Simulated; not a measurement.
# Dy2B4C4, a composed functional: a self-consistent calculation at fixed positions

Program: an electronic-structure code (development build), plane waves with its own PAW datasets. The cell is strained, with displaced atoms. It was generated, and needn't be a real material.

## Input

Lengths are in Å, energies in eV and positions fractional. Keys for the starting density, mixing and convergence are left out.

```yaml
crystal:
  lattice:
    - [5.308331, 0.072589, -0.010252]
    - [0.072589, 5.214084, -0.100032]
    - [-0.006825, -0.066589, 3.644421]
  atoms:
    - { symbol: Dy, position: [0.997576, 0.998152, 0.988739] }
    - { symbol: Dy, position: [0.502404, 0.495578, 0.999474] }
    - { symbol: B, position: [0.364501, 0.861413, 0.508734] }
    - { symbol: B, position: [0.134981, 0.359069, 0.501064] }
    - { symbol: B, position: [0.633751, 0.134611, 0.504729] }
    - { symbol: B, position: [0.872259, 0.639546, 0.505142] }
    - { symbol: C, position: [0.163824, 0.656169, 0.491871] }
    - { symbol: C, position: [0.345613, 0.152133, 0.49707] }
    - { symbol: C, position: [0.83652, 0.331342, 0.494376] }
    - { symbol: C, position: [0.670669, 0.839811, 0.508208] }
kpoints:
  mp_grid: { grid: [4, 4, 5], shift: [0.0, 0.5, 0.0] }
magnetization:
  spin_polarized: false
scf:
  occupations: { method: fermi_dirac }
  lower_state_search: "off"
hamiltonian:
  pseudopotentials: { kind: paw }
  xc:
    exchange: { pbe: { weight: 1.0, kappa: 0.629, mu: 0.1865 } }
    correlation: pbe
basis:
  ecutwfc: 420
```

## Result

- Free energy: -22729.4536 eV per cell, -2272.9454 eV per atom (its zero depends on the PAW datasets)
- Energy extrapolated to zero smearing: -22728.7289 eV per cell
- Valence electrons: 68
- k-points at the start of the run: 40
- Spin: not polarised

Electrons near each atom are the smooth valence density's integral over a sphere (radii in Å: Dy 1.40, B 1.15, C 1.06). The spheres may overlap, only waves up to 11 Å⁻¹ are summed, and the values aren't ionic charges.

| Atom | Electrons |
|---|---|
| Dy 1 | 18.04 |
| Dy 2 | 18.01 |
| B 3 | 3.92 |
| B 4 | 3.89 |
| B 5 | 4.08 |
| B 6 | 3.98 |
| C 7 | 4.38 |
| C 8 | 4.44 |
| C 9 | 4.32 |
| C 10 | 4.40 |

Long-wave Fourier components of the smooth valence density, as its integral over the cell times exp(-iG·r), in electrons:

| h k l | d, Å | Re | Im |
|---|---|---|---|
| 1 0 0 | 5.307 | 0.03 | 0.61 |
| 0 1 0 | 5.210 | 0.33 | -0.29 |
| 1 1 0 | 3.770 | 22.9 | 0.92 |
| 1 -1 0 | 3.668 | 22.4 | -0.51 |
| 0 0 1 | 3.643 | 10.1 | 1.14 |
| 0 1 -1 | 3.039 | -0.08 | -1.26 |
| 1 0 -1 | 3.007 | 0.17 | -0.37 |
| 1 0 1 | 2.999 | -0.23 | 0.97 |
| 0 1 1 | 2.934 | -0.43 | 0.86 |
| 1 1 -1 | 2.659 | 27.3 | -0.48 |
| 2 0 0 | 2.653 | 18.5 | 0.21 |
| 1 -1 1 | 2.616 | 27.0 | 0.51 |
| 0 2 0 | 2.605 | 18.3 | 0.62 |
| 1 1 1 | 2.582 | 26.6 | 0.86 |

This state isn't known to be the ground state.
